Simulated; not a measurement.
# Fe2O4Tl2, LDA: a self-consistent calculation at fixed positions

Program: an electronic-structure code (development build), plane waves with its own PAW datasets. The cell is strained, with displaced atoms. It was generated, and needn't be a real material.

## Input

Lengths are in Å, energies in eV and positions fractional. Keys for the starting density, mixing and convergence are left out.

```yaml
crystal:
  lattice:
    - [5.629823, 0.019615, -0.046]
    - [-2.797924, 4.768738, 0.051147]
    - [-0.051706, -3.157161, 4.806731]
  atoms:
    - { symbol: Fe, position: [0.369345, 0.757914, 0.129468], spin: 4, spin_axis: [1.0, 0.0, 0.0] }
    - { symbol: Fe, position: [0.601661, 0.244244, 0.857065], spin: 4, spin_axis: [-0.5, 0.86602, 0.0] }
    - { symbol: O, position: [0.502728, 0.009739, 0.535579] }
    - { symbol: O, position: [0.486528, 0.973452, 0.984218] }
    - { symbol: O, position: [0.974015, 0.443047, 0.974028] }
    - { symbol: O, position: [0.488147, 0.488565, 0.969257] }
    - { symbol: Tl, position: [0.082793, 0.240372, 0.369268] }
    - { symbol: Tl, position: [0.865984, 0.757254, 0.625832] }
kpoints:
  mp_grid: { grid: [4, 5, 4], shift: [0.0, 0.0, 0.5] }
magnetization:
  noncollinear: true
  spin_orbit: false
scf:
  occupations: { method: fermi_dirac }
hamiltonian:
  pseudopotentials: { kind: paw }
  xc: lda
basis:
  ecutwfc: 420
```

## Result

- Free energy: -33349.9688 eV per cell, -4168.7461 eV per atom (its zero depends on the PAW datasets)
- Energy extrapolated to zero smearing: -33349.9195 eV per cell
- Valence electrons: 82
- k-points at the start of the run: 40
- Spin: spinor wavefunctions
- Total spin moment of the cell: about (0.3, -0.1, 0.0) μB

Electrons near each atom are the smooth valence density's integral over a sphere (radii in Å: Fe 1.40, O 0.95, Tl 1.40). The spheres may overlap, only waves up to 11 Å⁻¹ are summed, and the values aren't ionic charges. The spin moments are the program's own, under a smooth weight round each atom that overlaps its neighbours', so an atom can show some of a neighbour's spin and they needn't add up to the total.

| Atom | Electrons | Spin moment (x, y, z), μB |
|---|---|---|
| Fe 1 | 17.19 | 2.42, -1.19, 0.00 |
| Fe 2 | 18.66 | -2.05, 1.01, 0.00 |
| O 3 | 5.81 | -0.30, 0.15, 0.00 |
| O 4 | 5.77 | 0.22, -0.11, 0.00 |
| O 5 | 5.67 | -0.05, 0.02, 0.00 |
| O 6 | 5.75 | -0.11, 0.06, 0.00 |
| Tl 7 | 11.12 | -0.02, 0.01, 0.00 |
| Tl 8 | 11.11 | 0.00, 0.00, 0.00 |

Long-wave Fourier components of the smooth valence density, as its integral over the cell times exp(-iG·r), in electrons:

| h k l | d, Å | Re | Im |
|---|---|---|---|
| 0 0 1 | 4.825 | 15.1 | 4.19 |
| 1 -1 0 | 4.614 | -16.7 | 1.40 |
| 1 0 0 | 4.600 | -16.1 | 0.64 |
| 0 1 -1 | 4.521 | -17.0 | 0.00 |
| 1 0 -1 | 4.053 | -1.17 | 1.51 |
| 0 1 0 | 4.010 | 2.27 | -1.61 |
| 1 -1 1 | 3.983 | 3.13 | 0.69 |
| 1 -1 -1 | 2.926 | -35.3 | -0.41 |
| 1 0 1 | 2.892 | -34.8 | -6.81 |
| 0 1 -2 | 2.868 | -35.0 | 5.02 |
| 2 -1 0 | 2.815 | 33.3 | 7.92 |
| 1 1 -1 | 2.781 | 34.1 | 1.07 |
| 1 -2 1 | 2.764 | 33.3 | 3.18 |
| 1 0 -2 | 2.497 | 0.92 | -1.50 |

This state isn't known to be the ground state.
